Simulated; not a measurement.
# RhRb2Cl6, PBE: a self-consistent calculation at fixed positions

Program: an electronic-structure code (development build), plane waves with its own PAW datasets. The cell is a known structure type with other elements put in, then strained and with its atoms displaced. It was generated, and needn't be a real material.

## Input

Lengths are in Å, energies in eV and positions fractional. Keys for the starting density, mixing and convergence are left out.

```yaml
crystal:
  lattice:
    - [-0.000492, 5.079747, 5.079877]
    - [5.075997, -0.000919, 5.080304]
    - [5.071624, 5.075802, 0.003453]
  atoms:
    - { symbol: Rh, position: [0.97721, 0.000559, 0.998044] }
    - { symbol: Rb, position: [0.230309, 0.24006, 0.262852] }
    - { symbol: Rb, position: [0.731802, 0.758287, 0.774722] }
    - { symbol: Cl, position: [0.75981, 0.267013, 0.223319] }
    - { symbol: Cl, position: [0.213361, 0.786333, 0.230189] }
    - { symbol: Cl, position: [0.247645, 0.767622, 0.735799] }
    - { symbol: Cl, position: [0.74811, 0.268001, 0.764793] }
    - { symbol: Cl, position: [0.228708, 0.258221, 0.739846] }
    - { symbol: Cl, position: [0.74631, 0.754146, 0.263726] }
kpoints:
  mp_grid: { grid: [3, 3, 3], shift: [0.0, 0.0, 0.0] }
magnetization:
  spin_polarized: false
scf:
  occupations: { method: fermi_dirac }
  lower_state_search: "off"
hamiltonian:
  pseudopotentials: { kind: paw }
  xc: pbe
basis:
  ecutwfc: 420
```

## Result

- Free energy: -19424.9263 eV per cell, -2158.3251 eV per atom (its zero depends on the PAW datasets)
- Energy extrapolated to zero smearing: -19424.7992 eV per cell
- Valence electrons: 77
- k-points at the start of the run: 14
- Spin: not polarised

Electrons near each atom are the smooth valence density's integral over a sphere (radii in Å: Rh 1.40, Rb 1.40, Cl 1.28). The spheres may overlap, only waves up to 11 Å⁻¹ are summed, and the values aren't ionic charges.

| Atom | Electrons |
|---|---|
| Rh 1 | 15.94 |
| Rb 2 | 7.44 |
| Rb 3 | 7.43 |
| Cl 4 | 6.12 |
| Cl 5 | 6.16 |
| Cl 6 | 6.12 |
| Cl 7 | 6.16 |
| Cl 8 | 6.11 |
| Cl 9 | 6.14 |

Long-wave Fourier components of the smooth valence density, as its integral over the cell times exp(-iG·r), in electrons:

| h k l | d, Å | Re | Im |
|---|---|---|---|
| 0 1 0 | 5.864 | 16.0 | -0.20 |
| 1 0 0 | 5.864 | 17.0 | 2.25 |
| 1 1 1 | 5.863 | 16.4 | 2.13 |
| 0 0 1 | 5.858 | 16.1 | 0.23 |
| 1 1 0 | 5.078 | 11.9 | -2.09 |
| 1 0 1 | 5.078 | 12.1 | 2.60 |
| 0 1 1 | 5.074 | 12.0 | -0.88 |
| 2 1 1 | 3.592 | 13.2 | 2.89 |
| 1 -1 0 | 3.591 | 13.6 | 0.70 |
| 1 2 1 | 3.591 | 12.9 | 1.25 |
| 0 1 -1 | 3.590 | 13.3 | 0.89 |
| 1 0 -1 | 3.588 | 13.0 | 5.40 |
| 1 1 2 | 3.588 | 13.2 | 0.06 |
| 2 0 1 | 3.063 | 9.14 | 2.72 |

This state isn't known to be the ground state.
